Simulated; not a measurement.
# YbB2Ru3, r2SCAN: a self-consistent calculation at fixed positions

Program: an electronic-structure code (development build), plane waves with its own PAW datasets. The cell is strained, with displaced atoms. It was generated, and needn't be a real material.

## Input

Lengths are in Å, energies in eV and positions fractional. Keys for the starting density, mixing and convergence are left out.

```yaml
crystal:
  lattice:
    - [2.728021, 4.732434, -0.000648]
    - [-2.729685, 4.733395, -0.020961]
    - [0.011184, -0.006869, 2.996524]
  atoms:
    - { symbol: Yb, position: [0.977259, 0.099899, 0.986993] }
    - { symbol: B, position: [0.321734, 0.326935, 0.940698] }
    - { symbol: B, position: [0.681022, 0.678801, 0.999279] }
    - { symbol: Ru, position: [0.485978, 0.520455, 0.476111] }
    - { symbol: Ru, position: [0.49461, 0.971481, 0.441031] }
    - { symbol: Ru, position: [0.018301, 0.519853, 0.485281] }
kpoints:
  mp_grid: { grid: [4, 4, 6], shift: [0.0, 0.0, 0.0] }
magnetization:
  spin_polarized: false
scf:
  occupations: { method: tetrahedron }
  lower_state_search: standard
hamiltonian:
  pseudopotentials: { kind: paw }
  xc: r2scan
basis:
  ecutwfc: 500
```

## Result

- Free energy: -31792.5689 eV per cell, -5298.7615 eV per atom (its zero depends on the PAW datasets)
- Valence electrons: 78
- k-points at the start of the run: 52
- Spin: not polarised

Electrons near each atom are the smooth valence density's integral over a sphere (radii in Å: Yb 1.40, B 1.15, Ru 1.40). The spheres may overlap, only waves up to 11 Å⁻¹ are summed, and the values aren't ionic charges.

| Atom | Electrons |
|---|---|
| Yb 1 | 22.25 |
| B 2 | 3.22 |
| B 3 | 3.40 |
| Ru 4 | 15.52 |
| Ru 5 | 15.72 |
| Ru 6 | 15.73 |

Long-wave Fourier components of the smooth valence density, as its integral over the cell times exp(-iG·r), in electrons:

| h k l | d, Å | Re | Im |
|---|---|---|---|
| 1 1 0 | 4.733 | 2.85 | -9.54 |
| 0 1 0 | 4.729 | 1.39 | -6.26 |
| 1 0 0 | 4.727 | 5.11 | -0.16 |
| 0 0 1 | 2.996 | -9.06 | -3.99 |
| 1 2 0 | 2.732 | 0.39 | -19.0 |
| 2 1 0 | 2.731 | 8.17 | -0.46 |
| 1 -1 0 | 2.729 | 4.34 | 14.0 |
| 0 1 -1 | 2.541 | 17.7 | -11.7 |
| 1 1 -1 | 2.537 | 19.2 | -10.1 |
| 1 0 1 | 2.536 | 21.0 | 8.50 |
| 1 1 1 | 2.526 | 18.6 | -3.59 |
| 1 0 -1 | 2.526 | 21.2 | -0.38 |
| 0 1 1 | 2.521 | 21.2 | -12.0 |
| 2 2 0 | 2.366 | 28.1 | -12.3 |

This state isn't known to be the ground state.
